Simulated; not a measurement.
# Mo2As4, PBE: a self-consistent calculation at fixed positions

Program: an electronic-structure code (development build), plane waves with its own PAW datasets. The cell is disordered. It was generated, and needn't be a real material.

## Input

Lengths are in Å, energies in eV and positions fractional. Keys for the starting density, mixing and convergence are left out.

```yaml
crystal:
  lattice:
    - [5.222498, -0.094392, 0.062161]
    - [1.111778, 4.285048, 0.001165]
    - [-0.438574, -0.749671, 5.07059]
  atoms:
    - { symbol: Mo, position: [0.084191, 0.547261, 0.541073] }
    - { symbol: Mo, position: [0.401866, 0.35546, 0.0108] }
    - { symbol: As, position: [0.548978, 0.79588, 0.672145] }
    - { symbol: As, position: [0.758061, 0.058506, 0.361414] }
    - { symbol: As, position: [0.250291, 0.949805, 0.280204] }
    - { symbol: As, position: [0.911389, 0.191101, 0.850282] }
kpoints:
  mp_grid: { grid: [4, 4, 4], shift: [0.5, 0.0, 0.5] }
magnetization:
  spin_polarized: false
scf:
  occupations: { method: fermi_dirac }
  lower_state_search: "off"
hamiltonian:
  pseudopotentials: { kind: paw }
  xc: pbe
basis:
  ecutwfc: 420
```

## Result

- Free energy: -29333.7450 eV per cell, -4888.9575 eV per atom (its zero depends on the PAW datasets)
- Energy extrapolated to zero smearing: -29333.6582 eV per cell
- Valence electrons: 88
- k-points at the start of the run: 32
- Spin: not polarised

Electrons near each atom are the smooth valence density's integral over a sphere (radii in Å: Mo 1.40, As 1.40). The spheres may overlap, only waves up to 11 Å⁻¹ are summed, and the values aren't ionic charges.

| Atom | Electrons |
|---|---|
| Mo 1 | 12.46 |
| Mo 2 | 12.44 |
| As 3 | 14.07 |
| As 4 | 14.13 |
| As 5 | 14.23 |
| As 6 | 14.04 |

Long-wave Fourier components of the smooth valence density, as its integral over the cell times exp(-iG·r), in electrons:

| h k l | d, Å | Re | Im |
|---|---|---|---|
| 1 0 0 | 5.076 | -0.17 | -1.49 |
| 0 0 1 | 5.073 | -8.71 | 1.44 |
| 0 1 0 | 4.256 | 14.4 | -5.32 |
| 1 1 0 | 3.698 | 4.85 | -0.46 |
| 1 0 -1 | 3.652 | 4.53 | -4.41 |
| 0 1 -1 | 3.532 | -3.10 | -4.68 |
| 1 0 1 | 3.528 | -13.9 | -3.61 |
| 1 1 -1 | 3.237 | 0.85 | 4.78 |
| 0 1 1 | 3.043 | -6.23 | -29.4 |
| 1 -1 0 | 2.950 | -7.97 | 19.1 |
| 1 1 1 | 2.789 | 17.4 | -7.17 |
| 1 -1 1 | 2.649 | -3.98 | -4.69 |
| 2 0 0 | 2.538 | -1.43 | 4.23 |
| 0 0 2 | 2.537 | -5.69 | 9.18 |

This state isn't known to be the ground state.
